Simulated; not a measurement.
# Hf2CuO2, a composed functional: a self-consistent calculation at fixed positions

Program: an electronic-structure code (development build), plane waves with its own PAW datasets. The cell is a known structure type with other elements put in, at an estimated volume. It was generated, and needn't be a real material.

## Input

Lengths are in Å, energies in eV and positions fractional. Keys for the starting density, mixing and convergence are left out.

```yaml
crystal:
  lattice:
    - [0.0, 3.168858, 0.0]
    - [4.053025, 0.0, 0.0]
    - [2.026512, 1.584429, -5.198437]
  atoms:
    - { symbol: Hf, position: [0.2869, 0.7869, 0.4262] }
    - { symbol: Hf, position: [0.7131, 0.2131, 0.5738] }
    - { symbol: Cu, position: [0.0, 0.5, 0.0] }
    - { symbol: O, position: [0.3578, 0.3578, 0.2844] }
    - { symbol: O, position: [0.6422, 0.6422, 0.7156] }
kpoints:
  mp_grid: { grid: [4, 3, 2], shift: [0, 0, 0] }
magnetization:
  spin_polarized: false
scf:
  occupations: { method: fermi_dirac }
hamiltonian:
  pseudopotentials: { kind: paw }
  xc: { exchange: pbesol, correlation: pbesol, exx: { coeff: 0.051 } }
basis:
  ecutwfc: 420
```

## Result

The hybrid ran on the mesh above. Its free energy and density were then corrected to a 6×5×4 mesh, by adding the change that a PBEsol run showed between the two meshes.

- Free energy: -38921.6029 eV per cell, -7784.3206 eV per atom (its zero depends on the PAW datasets)
- Valence electrons: 83
- k-points at the start of the run: 14
- Spin: not polarised

Electrons near each atom are the smooth valence density's integral over a sphere (radii in Å: Hf 1.40, Cu 1.40, O 0.95). The spheres may overlap, only waves up to 11 Å⁻¹ are summed, and the values aren't ionic charges.

| Atom | Electrons |
|---|---|
| Hf 1 | 24.65 |
| Hf 2 | 24.65 |
| Cu 3 | 18.44 |
| O 4 | 5.77 |
| O 5 | 5.77 |

Long-wave Fourier components of the smooth valence density, as its integral over the cell times exp(-iG·r), in electrons:

| h k l | d, Å | Re | Im |
|---|---|---|---|
| 0 0 1 | 5.198 | -25.1 | 0.00 |
| 0 1 0 | 3.776 | -12.9 | 0.00 |
| 0 1 1 | 3.776 | -12.9 | 0.00 |
| 1 0 0 | 3.031 | 1.21 | 0.00 |
| 1 0 1 | 3.031 | 1.21 | 0.00 |
| 0 1 2 | 2.634 | -26.9 | 0.00 |
| 0 1 -1 | 2.634 | -26.9 | 0.00 |
| 0 0 2 | 2.599 | 25.5 | 0.00 |
| 1 1 1 | 2.496 | -35.8 | 0.00 |
| 1 -1 0 | 2.496 | -35.8 | 0.00 |
| 1 0 2 | 2.339 | 37.6 | 0.00 |
| 1 0 -1 | 2.339 | 37.6 | 0.00 |
| 1 1 0 | 2.250 | 10.7 | 0.00 |
| 1 1 2 | 2.250 | 10.8 | 0.00 |

This state isn't known to be the ground state.
